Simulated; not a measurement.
# Hf4V8, PBE: a self-consistent calculation at fixed positions

Program: an electronic-structure code (development build), plane waves with its own PAW datasets. The cell is strained, with displaced atoms. It was generated, and needn't be a real material.

## Input

Lengths are in Å, energies in eV and positions fractional. Keys for the starting density, mixing and convergence are left out.

```yaml
crystal:
  lattice:
    - [-3.667683, -0.019013, 3.706493]
    - [3.644664, -0.004414, 3.683474]
    - [0.014599, 7.278226, -0.023427]
  atoms:
    - { symbol: Hf, position: [0.038951, 0.038361, 0.003693] }
    - { symbol: Hf, position: [0.458685, 0.437704, 0.538761] }
    - { symbol: Hf, position: [0.006798, 0.504375, 0.240015] }
    - { symbol: Hf, position: [0.472238, 0.994643, 0.784557] }
    - { symbol: V, position: [0.99817, 0.230386, 0.599396] }
    - { symbol: V, position: [0.524519, 0.745024, 0.103872] }
    - { symbol: V, position: [0.229441, 0.502458, 0.84204] }
    - { symbol: V, position: [0.763125, 0.965183, 0.387096] }
    - { symbol: V, position: [0.207305, 0.9759, 0.362136] }
    - { symbol: V, position: [0.761822, 0.482292, 0.879083] }
    - { symbol: V, position: [0.996229, 0.764817, 0.633509] }
    - { symbol: V, position: [0.46937, 0.240039, 0.131461] }
kpoints:
  mp_grid: { grid: [4, 4, 3], shift: [0.5, 0.0, 0.5] }
magnetization:
  spin_polarized: false
scf:
  occupations: { method: fermi_dirac }
  lower_state_search: "off"
hamiltonian:
  pseudopotentials: { kind: paw }
  xc: pbe
basis:
  ecutwfc: 420
```

## Result

- Free energy: -86182.3017 eV per cell, -7181.8585 eV per atom (its zero depends on the PAW datasets)
- Energy extrapolated to zero smearing: -86181.9789 eV per cell
- Valence electrons: 208
- k-points at the start of the run: 24
- Spin: not polarised

Electrons near each atom are the smooth valence density's integral over a sphere (radii in Å: Hf 1.40, V 1.40). The spheres may overlap, only waves up to 11 Å⁻¹ are summed, and the values aren't ionic charges.

| Atom | Electrons |
|---|---|
| Hf 1 | 24.19 |
| Hf 2 | 24.11 |
| Hf 3 | 24.05 |
| Hf 4 | 24.18 |
| V 5 | 12.64 |
| V 6 | 12.41 |
| V 7 | 12.67 |
| V 8 | 12.51 |
| V 9 | 12.60 |
| V 10 | 12.45 |
| V 11 | 12.61 |
| V 12 | 12.42 |

Long-wave Fourier components of the smooth valence density, as its integral over the cell times exp(-iG·r), in electrons:

| h k l | d, Å | Re | Im |
|---|---|---|---|
| 0 0 1 | 7.278 | 5.72 | 5.93 |
| 1 0 0 | 5.214 | 6.90 | -15.7 |
| 0 1 0 | 5.182 | 3.50 | -9.47 |
| 1 0 -1 | 4.253 | 1.78 | 19.6 |
| 0 1 -1 | 4.224 | 11.6 | -5.23 |
| 1 0 1 | 4.224 | 9.22 | -20.6 |
| 0 1 1 | 4.218 | 15.6 | 9.52 |
| 1 1 0 | 3.695 | -5.60 | 0.54 |
| 1 -1 0 | 3.656 | 6.10 | -5.48 |
| 0 0 2 | 3.639 | -0.01 | -4.41 |
| 1 1 -1 | 3.303 | -8.50 | -28.1 |
| 1 1 1 | 3.286 | -8.71 | -18.5 |
| 1 -1 -1 | 3.272 | -9.47 | -0.11 |
| 1 -1 1 | 3.262 | -7.36 | -1.55 |

This state isn't known to be the ground state.
